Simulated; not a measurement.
# As4H12, PBE: a self-consistent calculation at fixed positions

Program: an electronic-structure code (development build), plane waves with its own PAW datasets. The cell is strained, with displaced atoms. It was generated, and needn't be a real material.

## Input

Lengths are in Å, energies in eV and positions fractional. Keys for the starting density, mixing and convergence are left out.

```yaml
crystal:
  lattice:
    - [6.489411, -0.000583, -0.000687]
    - [-0.000583, 6.490576, 9.2e-05]
    - [-0.000687, 9.2e-05, 6.490466]
  atoms:
    - { symbol: As, position: [0.246656, 0.254315, 0.239509] }
    - { symbol: As, position: [0.242232, 0.753985, 0.743141] }
    - { symbol: As, position: [0.748431, 0.75937, 0.244341] }
    - { symbol: As, position: [0.755207, 0.253307, 0.746016] }
    - { symbol: H, position: [0.174327, 0.50254, 0.014608] }
    - { symbol: H, position: [0.998201, 0.695457, 0.506841] }
    - { symbol: H, position: [0.827119, 0.491243, 0.001317] }
    - { symbol: H, position: [0.002094, 0.297164, 0.484752] }
    - { symbol: H, position: [0.001385, 0.181928, 0.493295] }
    - { symbol: H, position: [0.517181, 0.002612, 0.680024] }
    - { symbol: H, position: [0.99611, 0.827496, 0.512355] }
    - { symbol: H, position: [0.501054, 0.003986, 0.316058] }
    - { symbol: H, position: [0.318962, 0.503946, 0.997855] }
    - { symbol: H, position: [0.491677, 0.994125, 0.178599] }
    - { symbol: H, position: [0.68508, 0.495601, 0.991522] }
    - { symbol: H, position: [0.491617, 0.986366, 0.810031] }
kpoints:
  mp_grid: { grid: [3, 3, 3], shift: [0.0, 0.0, 0.0] }
magnetization:
  spin_polarized: false
scf:
  occupations: { method: fermi_dirac }
  lower_state_search: "off"
hamiltonian:
  pseudopotentials: { kind: paw }
  xc: pbe
basis:
  ecutwfc: 420
```

## Result

- Free energy: -19600.5606 eV per cell, -1225.0350 eV per atom (its zero depends on the PAW datasets)
- Energy extrapolated to zero smearing: -19600.3683 eV per cell
- Valence electrons: 72
- k-points at the start of the run: 14
- Spin: not polarised

Electrons near each atom are the smooth valence density's integral over a sphere (radii in Å: As 1.40, H 0.66). The spheres may overlap, only waves up to 11 Å⁻¹ are summed, and the values aren't ionic charges.

| Atom | Electrons |
|---|---|
| As 1 | 13.52 |
| As 2 | 13.52 |
| As 3 | 13.50 |
| As 4 | 13.51 |
| H 5 | 0.61 |
| H 6 | 0.67 |
| H 7 | 0.63 |
| H 8 | 0.77 |
| H 9 | 0.77 |
| H 10 | 0.67 |
| H 11 | 0.68 |
| H 12 | 0.65 |
| H 13 | 0.61 |
| H 14 | 0.65 |
| H 15 | 0.63 |
| H 16 | 0.67 |

Long-wave Fourier components of the smooth valence density, as its integral over the cell times exp(-iG·r), in electrons:

| h k l | d, Å | Re | Im |
|---|---|---|---|
| 0 1 0 | 6.491 | 0.70 | -0.03 |
| 0 0 1 | 6.490 | 0.44 | 0.01 |
| 1 0 0 | 6.489 | 1.35 | 0.04 |
| 1 0 -1 | 4.590 | -2.72 | -1.01 |
| 0 1 1 | 4.590 | -3.36 | -0.81 |
| 1 -1 0 | 4.590 | -2.87 | 0.83 |
| 0 1 -1 | 4.589 | -2.93 | -0.29 |
| 1 1 0 | 4.589 | -2.78 | 0.20 |
| 1 0 1 | 4.589 | -3.00 | 0.57 |
| 1 -1 -1 | 3.748 | -0.62 | 45.0 |
| 1 1 -1 | 3.747 | -2.88 | -45.2 |
| 1 -1 1 | 3.747 | 3.73 | -44.9 |
| 1 1 1 | 3.747 | -1.19 | 45.0 |
| 0 2 0 | 3.245 | -38.5 | 2.93 |

This state isn't known to be the ground state.
